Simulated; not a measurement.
# RbVO3, revPBE0: a self-consistent calculation at fixed positions

Program: an electronic-structure code (development build), plane waves with its own PAW datasets. The cell is a known structure type with other elements put in, then strained and with its atoms displaced. It was generated, and needn't be a real material.

## Input

Lengths are in Å, energies in eV and positions fractional. Keys for the starting density, mixing and convergence are left out.

```yaml
crystal:
  lattice:
    - [-3.930826, -0.032817, 0.028439]
    - [-0.044799, -2.873927, 2.866114]
    - [0.003037, 2.961232, 2.952778]
  atoms:
    - { symbol: Rb, position: [0.004602, 0.037726, 0.033715] }
    - { symbol: V, position: [0.492263, 0.508529, 0.493133], spin: 2.0 }
    - { symbol: O, position: [0.003892, 0.557702, 0.54497] }
    - { symbol: O, position: [0.499687, 0.049808, 0.539825] }
    - { symbol: O, position: [0.500804, 0.547596, 0.037006] }
kpoints:
  mp_grid: { grid: [3, 3, 3], shift: [0, 0, 0] }
magnetization:
  spin_polarized: true
scf:
  occupations: { method: gaussian, width: 0.0697 }
hamiltonian:
  pseudopotentials: { kind: paw }
  xc: revpbe0
basis:
  ecutwfc: 420
```

## Result

The hybrid ran on the mesh above. Its free energy and density were then corrected to a 5×5×4 mesh, by adding the change that a revPBE run showed between the two meshes.

- Free energy: -7892.9816 eV per cell, -1578.5963 eV per atom (its zero depends on the PAW datasets)
- Valence electrons: 40
- k-points at the start of the run: 14
- Spin: collinear, with every site's spin moment under 0.01 μB

Electrons near each atom are the smooth valence density's integral over a sphere (radii in Å: Rb 1.40, V 1.40, O 0.95). The spheres may overlap, only waves up to 11 Å⁻¹ are summed, and the values aren't ionic charges.

| Atom | Electrons |
|---|---|
| Rb 1 | 7.57 |
| V 2 | 12.58 |
| O 3 | 5.64 |
| O 4 | 5.62 |
| O 5 | 5.59 |

Long-wave Fourier components of the smooth valence density, as its integral over the cell times exp(-iG·r), in electrons:

| h k l | d, Å | Re | Im |
|---|---|---|---|
| 0 0 1 | 4.182 | -8.95 | -0.16 |
| 0 1 0 | 4.058 | -8.85 | 0.88 |
| 1 0 0 | 3.930 | -8.89 | -0.75 |
| 0 1 -1 | 2.916 | 7.43 | -0.64 |
| 0 1 1 | 2.908 | 7.50 | 0.21 |
| 1 0 -1 | 2.866 | 7.35 | -0.30 |
| 1 0 1 | 2.862 | 7.35 | 1.13 |
| 1 1 0 | 2.855 | 7.48 | 0.69 |
| 1 -1 0 | 2.793 | 7.25 | 0.01 |
| 1 1 -1 | 2.361 | 7.20 | -0.72 |
| 1 1 1 | 2.354 | 4.97 | -7.74 |
| 1 -1 1 | 2.323 | 7.09 | -0.31 |
| 1 -1 -1 | 2.321 | 5.04 | 6.63 |
| 0 0 2 | 2.091 | 16.1 | -5.04 |

This state isn't known to be the ground state. A hybrid can settle in a wrong state on a partly filled d or f shell, so these values are doubtful.
